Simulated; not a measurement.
# Mg8F15, r2SCAN: a self-consistent calculation at fixed positions

Program: an electronic-structure code (development build), plane waves with its own PAW datasets. The cell is a crystal's, with a point defect. It was generated, and needn't be a real material.

## Input

Lengths are in Å, energies in eV and positions fractional. Keys for the starting density, mixing and convergence are left out.

```yaml
crystal:
  lattice:
    - [4.58883874, 4.58883874, 0.0]
    - [-4.58883874, 4.58883874, 0.0]
    - [0.0, 0.0, 6.05726713]
  atoms:
    - { symbol: Mg, position: [0.0, 0.013330221, 0.017002833], spin: 0.3333 }
    - { symbol: Mg, position: [0.0, 0.013330221, 0.482997167], spin: 0.3333 }
    - { symbol: Mg, position: [0.5, 0.5, 0.0] }
    - { symbol: Mg, position: [0.5, 0.5, 0.5] }
    - { symbol: Mg, position: [0.5, 0.0, 0.25] }
    - { symbol: Mg, position: [0.5, 0.0, 0.75] }
    - { symbol: Mg, position: [0.0, 0.5, 0.25] }
    - { symbol: Mg, position: [0.0, 0.479274279, 0.75], spin: 0.3333 }
    - { symbol: F, position: [0.304, 0.0, 0.0] }
    - { symbol: F, position: [0.304, 0.0, 0.5] }
    - { symbol: F, position: [0.804, 0.5, 0.0] }
    - { symbol: F, position: [0.804, 0.5, 0.5] }
    - { symbol: F, position: [0.696, 0.0, 0.0] }
    - { symbol: F, position: [0.696, 0.0, 0.5] }
    - { symbol: F, position: [0.196, 0.5, 0.0] }
    - { symbol: F, position: [0.196, 0.5, 0.5] }
    - { symbol: F, position: [0.5, 0.696, 0.25] }
    - { symbol: F, position: [0.5, 0.696, 0.75] }
    - { symbol: F, position: [0.0, 0.196, 0.25] }
    - { symbol: F, position: [0.0, 0.196, 0.75] }
    - { symbol: F, position: [0.5, 0.304, 0.25] }
    - { symbol: F, position: [0.5, 0.304, 0.75] }
    - { symbol: F, position: [0.0, 0.804, 0.25] }
kpoints:
  mp_grid: { grid: [3, 3, 3], shift: [0.5, 0.5, 0.0] }
magnetization:
  spin_polarized: true
scf:
  occupations: { method: fermi_dirac }
hamiltonian:
  pseudopotentials: { kind: paw }
  xc: r2scan
basis:
  ecutwfc: 500
```

## Result

- Free energy: -27598.3535 eV per cell, -1199.9284 eV per atom (its zero depends on the PAW datasets)
- Energy extrapolated to zero smearing: -27598.3520 eV per cell
- Valence electrons: 185
- k-points at the start of the run: 8
- Spin: collinear
- Total spin moment of the cell: about -1.0 μB

Electrons near each atom are the smooth valence density's integral over a sphere (radii in Å: Mg 1.40, F 0.96). The spheres may overlap, only waves up to 11 Å⁻¹ are summed, and the values aren't ionic charges. The spin moments are the program's own, from other spheres that don't overlap.

| Atom | Electrons | Spin moment, μB |
|---|---|---|
| Mg 1 | 9.98 | -0.01 |
| Mg 2 | 9.98 | -0.01 |
| Mg 3 | 9.98 | 0.00 |
| Mg 4 | 9.98 | 0.00 |
| Mg 5 | 9.98 | 0.00 |
| Mg 6 | 9.98 | 0.00 |
| Mg 7 | 9.97 | 0.00 |
| Mg 8 | 9.98 | -0.01 |
| F 9 | 6.82 | -0.01 |
| F 10 | 6.82 | -0.01 |
| F 11 | 6.82 | -0.01 |
| F 12 | 6.82 | -0.01 |
| F 13 | 6.82 | -0.01 |
| F 14 | 6.82 | -0.01 |
| F 15 | 6.82 | -0.01 |
| F 16 | 6.82 | -0.01 |
| F 17 | 6.82 | 0.00 |
| F 18 | 6.82 | -0.01 |
| F 19 | 6.86 | 0.00 |
| F 20 | 6.83 | -0.02 |
| F 21 | 6.82 | 0.00 |
| F 22 | 6.82 | 0.00 |
| F 23 | 6.82 | -0.01 |

Long-wave Fourier components of the smooth valence density, as its integral over the cell times exp(-iG·r), in electrons:

| h k l | d, Å | Re | Im |
|---|---|---|---|
| 0 1 0 | 6.490 | -2.19 | -8.78 |
| 1 0 0 | 6.490 | -6.65 | 0.00 |
| 0 0 1 | 6.057 | 0.00 | -8.39 |
| 1 1 0 | 4.589 | -2.08 | -8.29 |
| 1 -1 0 | 4.589 | -2.08 | 8.29 |
| 0 1 1 | 4.428 | 6.77 | -3.72 |
| 0 1 -1 | 4.428 | -6.77 | 3.72 |
| 1 0 1 | 4.428 | 0.00 | -7.93 |
| 1 0 -1 | 4.428 | 0.00 | 7.93 |
| 1 1 1 | 3.658 | 6.43 | -3.52 |
| 1 1 -1 | 3.658 | -6.43 | 3.52 |
| 1 -1 1 | 3.658 | -6.43 | -3.52 |
| 1 -1 -1 | 3.658 | 6.43 | 3.52 |
| 0 2 0 | 3.245 | 72.4 | -4.07 |

This state isn't known to be the ground state.
